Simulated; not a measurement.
# C3P3Ti3, r2SCAN: a self-consistent calculation at fixed positions

Program: an electronic-structure code (development build), plane waves with its own PAW datasets. The cell is a known structure type with other elements put in, then strained and with its atoms displaced. It was generated, and needn't be a real material.

## Input

Lengths are in Å, energies in eV and positions fractional. Keys for the starting density, mixing and convergence are left out.

```yaml
crystal:
  lattice:
    - [6.113898, 0.062142, -0.022189]
    - [-3.003133, 5.27117, 0.049827]
    - [-0.011405, 0.022989, 3.182817]
  atoms:
    - { symbol: C, position: [0.311562, 0.024633, 0.039029] }
    - { symbol: C, position: [0.727222, 0.732385, 0.051908] }
    - { symbol: C, position: [0.989253, 0.265655, 0.861326] }
    - { symbol: P, position: [0.364084, 0.71712, 0.965564] }
    - { symbol: P, position: [0.700635, 0.335688, 0.976826] }
    - { symbol: Ti, position: [0.626612, 0.995508, 0.498462] }
    - { symbol: Ti, position: [0.43159, 0.400336, 0.580528] }
    - { symbol: Ti, position: [0.031625, 0.574056, 0.506137] }
    - { symbol: P, position: [0.998035, 0.022302, 0.468372] }
kpoints:
  mp_grid: { grid: [4, 4, 6], shift: [0.5, 0.0, 0.0] }
magnetization:
  spin_polarized: false
scf:
  occupations: { method: fermi_dirac }
  lower_state_search: "off"
hamiltonian:
  pseudopotentials: { kind: paw }
  xc: r2scan
basis:
  ecutwfc: 500
```

## Result

- Free energy: -10539.8177 eV per cell, -1171.0909 eV per atom (its zero depends on the PAW datasets)
- Energy extrapolated to zero smearing: -10539.7381 eV per cell
- Valence electrons: 63
- k-points at the start of the run: 48
- Spin: not polarised

Electrons near each atom are the smooth valence density's integral over a sphere (radii in Å: C 1.06, P 1.39, Ti 1.40). The spheres may overlap, only waves up to 11 Å⁻¹ are summed, and the values aren't ionic charges.

| Atom | Electrons |
|---|---|
| C 1 | 3.53 |
| C 2 | 3.52 |
| C 3 | 3.80 |
| P 4 | 5.39 |
| P 5 | 5.37 |
| Ti 6 | 11.73 |
| Ti 7 | 11.17 |
| Ti 8 | 11.39 |
| P 9 | 4.94 |

Long-wave Fourier components of the smooth valence density, as its integral over the cell times exp(-iG·r), in electrons:

| h k l | d, Å | Re | Im |
|---|---|---|---|
| 1 0 0 | 5.343 | -4.58 | 2.23 |
| 0 1 0 | 5.301 | -3.45 | -1.69 |
| 1 -1 0 | 5.250 | -5.64 | 3.65 |
| 0 0 1 | 3.183 | -13.8 | 4.93 |
| 1 1 0 | 3.087 | -5.94 | 9.65 |
| 2 -1 0 | 3.056 | -12.5 | -4.11 |
| 1 -2 0 | 3.033 | -1.78 | 11.6 |
| 0 1 1 | 2.746 | 7.08 | -3.13 |
| 1 -1 -1 | 2.738 | 4.82 | -4.43 |
| 1 0 1 | 2.735 | 2.74 | -1.98 |
| 1 0 -1 | 2.733 | -0.46 | 0.69 |
| 0 1 -1 | 2.711 | -0.58 | 4.92 |
| 1 -1 1 | 2.705 | 2.23 | -1.20 |
| 2 0 0 | 2.671 | 8.86 | -2.53 |

This state isn't known to be the ground state.
